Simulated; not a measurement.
# Mn2Sr2Pb4, r2SCAN: a self-consistent calculation at fixed positions

Program: an electronic-structure code (development build), plane waves with its own PAW datasets. The cell is a known structure type with other elements put in, at an estimated volume. It was generated, and needn't be a real material.

## Input

Lengths are in Å, energies in eV and positions fractional. Keys for the starting density, mixing and convergence are left out.

```yaml
crystal:
  lattice:
    - [0.0, 4.513326, 0.0]
    - [4.513326, 0.0, 0.0]
    - [2.256663, 2.256663, -11.39664]
  atoms:
    - { symbol: Mn, position: [0.75, 0.25, 0.5] }
    - { symbol: Mn, position: [0.25, 0.75, 0.5] }
    - { symbol: Sr, position: [0.1143, 0.1143, 0.7714] }
    - { symbol: Sr, position: [0.8857, 0.8857, 0.2286] }
    - { symbol: Pb, position: [0.3265, 0.3265, 0.347] }
    - { symbol: Pb, position: [0.6735, 0.6735, 0.653] }
    - { symbol: Pb, position: [0.5, 0.0, 0.0] }
    - { symbol: Pb, position: [0.0, 0.5, 0.0] }
kpoints:
  mp_grid: { grid: [4, 4, 2], shift: [0.5, 0.5, 0.0] }
magnetization:
  spin_polarized: false
scf:
  occupations: { method: fermi_dirac }
  lower_state_search: "off"
hamiltonian:
  pseudopotentials: { kind: paw }
  xc: r2scan
basis:
  ecutwfc: 500
```

## Result

- Free energy: -62598.4262 eV per cell, -7824.8033 eV per atom (its zero depends on the PAW datasets)
- Energy extrapolated to zero smearing: -62598.1813 eV per cell
- Valence electrons: 106
- k-points at the start of the run: 12
- Spin: not polarised

Electrons near each atom are the smooth valence density's integral over a sphere (radii in Å: Mn 1.40, Sr 1.40, Pb 1.40). The spheres may overlap, only waves up to 11 Å⁻¹ are summed, and the values aren't ionic charges.

| Atom | Electrons |
|---|---|
| Mn 1 | 14.05 |
| Mn 2 | 14.05 |
| Sr 3 | 8.01 |
| Sr 4 | 8.01 |
| Pb 5 | 12.16 |
| Pb 6 | 12.16 |
| Pb 7 | 12.09 |
| Pb 8 | 12.09 |

Long-wave Fourier components of the smooth valence density, as its integral over the cell times exp(-iG·r), in electrons:

| h k l | d, Å | Re | Im |
|---|---|---|---|
| 0 0 1 | 11.397 | -15.3 | 0.00 |
| 0 0 2 | 5.698 | 27.1 | 0.00 |
| 0 1 0 | 4.427 | 0.39 | 0.00 |
| 0 1 1 | 4.427 | 0.39 | 0.00 |
| 1 0 0 | 4.427 | 0.39 | 0.00 |
| 1 0 1 | 4.427 | 0.39 | 0.00 |
| 0 1 2 | 3.880 | 12.2 | 0.00 |
| 0 1 -1 | 3.880 | 12.2 | 0.00 |
| 1 0 2 | 3.880 | 12.2 | 0.00 |
| 1 0 -1 | 3.880 | 12.2 | 0.00 |
| 0 0 3 | 3.799 | 8.24 | 0.00 |
| 0 1 3 | 3.207 | -19.6 | 0.00 |
| 0 1 -2 | 3.207 | -19.6 | 0.00 |
| 1 0 3 | 3.207 | -19.6 | 0.00 |

This state isn't known to be the ground state.
